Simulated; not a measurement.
# HoSe, PBE: a self-consistent calculation at fixed positions

Program: an electronic-structure code (development build), plane waves with its own PAW datasets. The cell is a known structure type with other elements put in, at an estimated volume. It was generated, and needn't be a real material.

## Input

Lengths are in Å, energies in eV and positions fractional. Keys for the starting density, mixing and convergence are left out.

```yaml
crystal:
  lattice:
    - [0.0, 3.135926, 3.135926]
    - [3.135926, 0.0, 3.135926]
    - [3.135926, 3.135926, 0.0]
  atoms:
    - { symbol: Ho, position: [0.0, 0.0, 0.0] }
    - { symbol: Se, position: [0.5, 0.5, 0.5] }
kpoints:
  mp_grid: { grid: [5, 5, 5], shift: [0.0, 0.0, 0.0] }
magnetization:
  spin_polarized: false
scf:
  occupations: { method: fermi_dirac, width: 0.0167 }
  lower_state_search: "off"
hamiltonian:
  pseudopotentials: { kind: paw }
  xc: pbe
basis:
  ecutwfc: 420
```

## Result

- Free energy: -16789.3590 eV per cell, -8394.6795 eV per atom (its zero depends on the PAW datasets)
- Energy extrapolated to zero smearing: -16789.3321 eV per cell
- Valence electrons: 37
- k-points at the start of the run: 10
- Spin: not polarised

Electrons near each atom are the smooth valence density's integral over a sphere (radii in Å: Ho 1.40, Se 1.40). The spheres may overlap, only waves up to 11 Å⁻¹ are summed, and the values aren't ionic charges.

| Atom | Electrons |
|---|---|
| Ho 1 | 18.91 |
| Se 2 | 15.07 |

Long-wave Fourier components of the smooth valence density, as its integral over the cell times exp(-iG·r), in electrons:

| h k l | d, Å | Re | Im |
|---|---|---|---|
| 0 0 1 | 3.621 | 3.00 | 0.00 |
| 0 1 0 | 3.621 | 3.00 | 0.00 |
| 1 0 0 | 3.621 | 3.00 | 0.00 |
| 1 1 1 | 3.621 | 3.00 | 0.00 |
| 0 1 1 | 3.136 | 25.3 | 0.00 |
| 1 0 1 | 3.136 | 25.3 | 0.00 |
| 1 1 0 | 3.136 | 25.3 | 0.00 |
| 0 1 -1 | 2.217 | 19.2 | 0.00 |
| 1 0 -1 | 2.217 | 19.2 | 0.00 |
| 1 1 2 | 2.217 | 19.2 | 0.00 |
| 1 2 1 | 2.217 | 19.2 | 0.00 |
| 1 -1 0 | 2.217 | 19.2 | 0.00 |
| 2 1 1 | 2.217 | 19.2 | 0.00 |
| 0 1 2 | 1.891 | 1.62 | 0.00 |

This state isn't known to be the ground state.
